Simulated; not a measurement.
# Ir2Mo2, PBE: a self-consistent calculation at fixed positions

Program: an electronic-structure code (development build), plane waves with its own PAW datasets. The cell is strained, with displaced atoms. It was generated, and needn't be a real material.

## Input

Lengths are in Å, energies in eV and positions fractional. Keys for the starting density, mixing and convergence are left out.

```yaml
crystal:
  lattice:
    - [4.31539, -0.010566, -0.030919]
    - [-0.006566, 2.72956, 0.000513]
    - [-0.033537, 0.000896, 4.74306]
  atoms:
    - { symbol: Ir, position: [0.198019, 0.517766, 0.666258] }
    - { symbol: Ir, position: [0.745557, 0.428516, 0.337361] }
    - { symbol: Mo, position: [0.183573, 0.866977, 0.168309] }
    - { symbol: Mo, position: [0.722348, 0.065271, 0.76591] }
kpoints:
  mp_grid: { grid: [4, 7, 4], shift: [0.0, 0.5, 0.0] }
magnetization:
  spin_polarized: false
scf:
  occupations: { method: fermi_dirac }
  lower_state_search: "off"
hamiltonian:
  pseudopotentials: { kind: paw }
  xc: pbe
basis:
  ecutwfc: 420
```

## Result

- Free energy: -33781.1100 eV per cell, -8445.2775 eV per atom (its zero depends on the PAW datasets)
- Energy extrapolated to zero smearing: -33781.0610 eV per cell
- Valence electrons: 62
- k-points at the start of the run: 58
- Spin: not polarised

Electrons near each atom are the smooth valence density's integral over a sphere (radii in Å: Ir 1.40, Mo 1.40). The spheres may overlap, only waves up to 11 Å⁻¹ are summed, and the values aren't ionic charges.

| Atom | Electrons |
|---|---|
| Ir 1 | 16.64 |
| Ir 2 | 16.75 |
| Mo 3 | 13.18 |
| Mo 4 | 13.42 |

Long-wave Fourier components of the smooth valence density, as its integral over the cell times exp(-iG·r), in electrons:

| h k l | d, Å | Re | Im |
|---|---|---|---|
| 0 0 1 | 4.743 | -7.45 | 1.51 |
| 1 0 0 | 4.315 | 6.23 | 1.41 |
| 1 0 -1 | 3.215 | -3.04 | -2.25 |
| 1 0 1 | 3.169 | 2.93 | -4.53 |
| 0 1 0 | 2.729 | -6.04 | -0.53 |
| 0 0 2 | 2.371 | -15.8 | -3.63 |
| 0 1 1 | 2.366 | 12.1 | 4.34 |
| 0 1 -1 | 2.365 | 7.10 | 1.94 |
| 1 -1 0 | 2.312 | -11.4 | -0.46 |
| 1 1 0 | 2.302 | 8.32 | 4.29 |
| 2 0 0 | 2.158 | -19.5 | -9.61 |
| 1 0 -2 | 2.091 | 13.9 | 1.41 |
| 1 -1 -1 | 2.085 | 18.6 | -0.53 |
| 1 1 -1 | 2.077 | 16.9 | 5.81 |

This state isn't known to be the ground state.
